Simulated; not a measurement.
# Al2Si2Mg, r2SCANh: a self-consistent calculation at fixed positions

Program: an electronic-structure code (development build), plane waves with its own PAW datasets. The cell is a known structure type with other elements put in, then strained and with its atoms displaced. It was generated, and needn't be a real material.

## Input

Lengths are in Å, energies in eV and positions fractional. Keys for the starting density, mixing and convergence are left out.

```yaml
crystal:
  lattice:
    - [3.668691, -0.074522, -0.094472]
    - [-1.898884, 3.318348, 0.13416]
    - [-0.162732, 0.172893, 6.641677]
  atoms:
    - { symbol: Al, position: [0.323237, 0.68084, 0.37468] }
    - { symbol: Al, position: [0.703355, 0.341187, 0.598003] }
    - { symbol: Si, position: [0.279277, 0.613249, 0.729307] }
    - { symbol: Si, position: [0.697774, 0.347805, 0.27085] }
    - { symbol: Mg, position: [0.978267, 0.035612, 0.98855] }
kpoints:
  mp_grid: { grid: [3, 3, 2], shift: [0, 0, 0] }
magnetization:
  spin_polarized: false
scf:
  occupations: { method: cold, width: 0.0129 }
hamiltonian:
  pseudopotentials: { kind: paw }
  xc: r2scanh
basis:
  ecutwfc: 500
```

## Result

The hybrid ran on the mesh above. Its free energy and density were then corrected to a 6×6×3 mesh, by adding the change that an r2SCAN run showed between the two meshes.

- Free energy: -4281.5302 eV per cell, -856.3060 eV per atom (its zero depends on the PAW datasets)
- Valence electrons: 24
- k-points at the start of the run: 10
- Spin: not polarised

Electrons near each atom are the smooth valence density's integral over a sphere (radii in Å: Al 1.40, Si 1.40, Mg 1.40). The spheres may overlap, only waves up to 11 Å⁻¹ are summed, and the values aren't ionic charges.

| Atom | Electrons |
|---|---|
| Al 1 | 2.93 |
| Al 2 | 3.01 |
| Si 3 | 3.97 |
| Si 4 | 4.08 |
| Mg 5 | 8.92 |

Long-wave Fourier components of the smooth valence density, as its integral over the cell times exp(-iG·r), in electrons:

| h k l | d, Å | Re | Im |
|---|---|---|---|
| 0 0 1 | 6.629 | 4.87 | 0.39 |
| 0 0 2 | 3.314 | 4.57 | 1.13 |
| 0 1 0 | 3.276 | 4.36 | -1.88 |
| 1 -1 0 | 3.251 | 4.24 | 2.71 |
| 1 0 0 | 3.147 | 6.07 | 0.98 |
| 1 -1 -1 | 3.001 | 8.99 | 1.91 |
| 0 1 1 | 2.998 | 6.53 | -1.23 |
| 0 1 -1 | 2.879 | 8.20 | -1.78 |
| 1 0 -1 | 2.862 | 5.69 | 0.14 |
| 1 -1 1 | 2.843 | 5.61 | 3.08 |
| 1 0 1 | 2.824 | 8.37 | 1.59 |
| 1 -1 -2 | 2.405 | 6.54 | 1.35 |
| 0 1 2 | 2.392 | 6.98 | -0.42 |
| 1 0 -2 | 2.302 | 6.52 | 0.02 |

This state isn't known to be the ground state.
